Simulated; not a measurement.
# Co3B2Ce, PBEsol with spin-orbit coupling: a self-consistent calculation at fixed positions

Program: an electronic-structure code (development build), plane waves with its own PAW datasets. The cell is strained, with displaced atoms. It was generated, and needn't be a real material.

## Input

Lengths are in Å, energies in eV and positions fractional. Keys for the starting density, mixing and convergence are left out.

```yaml
crystal:
  lattice:
    - [5.10789405, -0.12003118, 0.06718598]
    - [-2.65789696, 4.58037635, -0.13776937]
    - [0.04033018, -0.07220886, 3.06412479]
  atoms:
    - { symbol: Co, position: [0.49678872, 0.00196717, 0.49927616] }
    - { symbol: Co, position: [0.49452401, 0.5017556, 0.50939465] }
    - { symbol: Co, position: [0.99545888, 0.49337391, 0.48897527] }
    - { symbol: B, position: [0.33997188, 0.67147979, 0.99658087] }
    - { symbol: B, position: [0.66875978, 0.33154536, 0.98649911] }
    - { symbol: Ce, position: [0.00017871, 0.00814763, 0.00047981] }
kpoints:
  mp_grid: { grid: [4, 4, 6], shift: [0.5, 0.5, 0.5] }
magnetization:
  noncollinear: true
  spin_orbit: true
scf:
  occupations: { method: fermi_dirac, width: 0.016 }
hamiltonian:
  pseudopotentials: { kind: paw_fr }
  xc: pbesol
basis:
  ecutwfc: 420
```

## Result

- Free energy: -22078.3352 eV per cell, -3679.7225 eV per atom (its zero depends on the PAW datasets)
- Energy extrapolated to zero smearing: -22078.3328 eV per cell
- Valence electrons: 69
- k-points at the start of the run: 48
- Spin: spinor wavefunctions, with every site's spin moment under 0.01 μB

Electrons near each atom are the smooth valence density's integral over a sphere (radii in Å: Co 1.39, B 1.15, Ce 1.40). The spheres may overlap, only waves up to 11 Å⁻¹ are summed, and the values aren't ionic charges.

| Atom | Electrons |
|---|---|
| Co 1 | 17.18 |
| Co 2 | 17.14 |
| Co 3 | 17.22 |
| B 4 | 2.86 |
| B 5 | 2.86 |
| Ce 6 | 9.48 |

Long-wave Fourier components of the smooth valence density, as its integral over the cell times exp(-iG·r), in electrons:

| h k l | d, Å | Re | Im |
|---|---|---|---|
| 1 -1 0 | 4.531 | -9.29 | 0.82 |
| 0 1 0 | 4.513 | -9.16 | -1.01 |
| 1 0 0 | 4.358 | -9.32 | -0.33 |
| 0 0 1 | 3.061 | -30.6 | -0.04 |
| 1 -2 0 | 2.645 | -6.19 | -1.51 |
| 1 -1 1 | 2.591 | 14.0 | 1.37 |
| 0 1 -1 | 2.589 | 13.9 | 0.35 |
| 2 -1 0 | 2.551 | -6.33 | -0.45 |
| 1 1 0 | 2.542 | -6.35 | -0.88 |
| 1 0 -1 | 2.506 | 13.5 | 1.80 |
| 1 0 1 | 2.504 | 13.4 | -1.17 |
| 1 -1 -1 | 2.485 | 13.4 | -1.57 |
| 0 1 1 | 2.481 | 13.4 | 0.34 |
| 2 -2 0 | 2.266 | 33.1 | 1.65 |

This state isn't known to be the ground state. An open f shell has many self-consistent states, and a run often ends in a higher one.
